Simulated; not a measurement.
# NdBi2O4ClC2Br2F4Pb2, PBE: a self-consistent calculation at fixed positions

Program: an electronic-structure code (development build), plane waves with its own PAW datasets. The cell is a stack of two films. It was generated, and needn't be a real material.

## Input

Lengths are in Å, energies in eV and positions fractional. Keys for the starting density, mixing and convergence are left out.

```yaml
crystal:
  lattice:
    - [5.016682, -0.010037, 0.000661]
    - [-1.720153, 10.104243, 0.011185]
    - [0.000982, 0.008427, 7.453066]
  atoms:
    - { symbol: Nd, position: [0.247646, 0.154794, 0.158841] }
    - { symbol: Bi, position: [0.619498, 0.895899, 0.052846] }
    - { symbol: Bi, position: [0.876396, 0.414812, 0.264751] }
    - { symbol: O, position: [0.40012, 0.961774, 0.284685] }
    - { symbol: O, position: [0.903613, 0.961454, 0.287654] }
    - { symbol: O, position: [0.091325, 0.348486, 0.029135] }
    - { symbol: O, position: [0.601303, 0.347722, 0.032635] }
    - { symbol: Cl, position: [0.478593, 0.609286, 0.352572] }
    - { symbol: C, position: [0.817568, 0.955867, 0.518375] }
    - { symbol: C, position: [0.560131, 0.995478, 0.659759] }
    - { symbol: Br, position: [0.464064, 0.61793, 0.668878] }
    - { symbol: Br, position: [0.909791, 0.331454, 0.510856] }
    - { symbol: F, position: [0.970967, 0.85511, 0.56167] }
    - { symbol: F, position: [0.881865, 0.175406, 0.900611] }
    - { symbol: F, position: [0.40085, 0.093882, 0.620355] }
    - { symbol: F, position: [0.529924, 0.922141, 0.797729] }
    - { symbol: Pb, position: [0.979487, 0.779491, 0.872692] }
    - { symbol: Pb, position: [0.433631, 0.319026, 0.818797] }
kpoints:
  mp_grid: { grid: [4, 2, 3], shift: [0.5, 0.0, 0.0] }
magnetization:
  spin_polarized: false
scf:
  occupations: { method: fermi_dirac }
  lower_state_search: "off"
hamiltonian:
  pseudopotentials: { kind: paw }
  xc: pbe
basis:
  ecutwfc: 420
```

## Result

- Free energy: -68564.0541 eV per cell, -3809.1141 eV per atom (its zero depends on the PAW datasets)
- Energy extrapolated to zero smearing: -68563.6583 eV per cell
- Valence electrons: 153
- k-points at the start of the run: 12
- Spin: not polarised

Electrons near each atom are the smooth valence density's integral over a sphere (radii in Å: Nd 1.40, Bi 1.40, O 0.95, Cl 1.28, C 1.06, Br 1.40, F 0.96, Pb 1.40). The spheres may overlap, only waves up to 11 Å⁻¹ are summed, and the values aren't ionic charges.

| Atom | Electrons |
|---|---|
| Nd 1 | 11.46 |
| Bi 2 | 13.03 |
| Bi 3 | 13.26 |
| O 4 | 5.47 |
| O 5 | 5.49 |
| O 6 | 5.54 |
| O 7 | 5.80 |
| Cl 8 | 6.19 |
| C 9 | 3.74 |
| C 10 | 4.83 |
| Br 11 | 6.06 |
| Br 12 | 6.71 |
| F 13 | 6.75 |
| F 14 | 6.61 |
| F 15 | 6.73 |
| F 16 | 7.04 |
| Pb 17 | 11.97 |
| Pb 18 | 12.42 |

Long-wave Fourier components of the smooth valence density, as its integral over the cell times exp(-iG·r), in electrons:

| h k l | d, Å | Re | Im |
|---|---|---|---|
| 0 1 0 | 10.101 | 21.1 | -12.2 |
| 0 0 1 | 7.453 | 18.5 | 0.53 |
| 0 1 1 | 6.004 | -5.07 | -4.60 |
| 0 1 -1 | 5.991 | 11.0 | -15.1 |
| 0 2 0 | 5.050 | -0.86 | 35.1 |
| 1 0 0 | 4.944 | -6.98 | 10.6 |
| 1 -1 0 | 4.772 | 3.61 | 0.04 |
| 0 2 1 | 4.185 | -16.9 | -5.68 |
| 0 2 -1 | 4.176 | -20.9 | 33.9 |
| 1 1 0 | 4.170 | -16.2 | 0.60 |
| 1 0 1 | 4.121 | -0.99 | -10.3 |
| 1 0 -1 | 4.119 | -4.85 | 13.0 |
| 1 -1 -1 | 4.020 | -2.40 | -1.66 |
| 1 -1 1 | 4.018 | 8.09 | 8.61 |

This state isn't known to be the ground state.
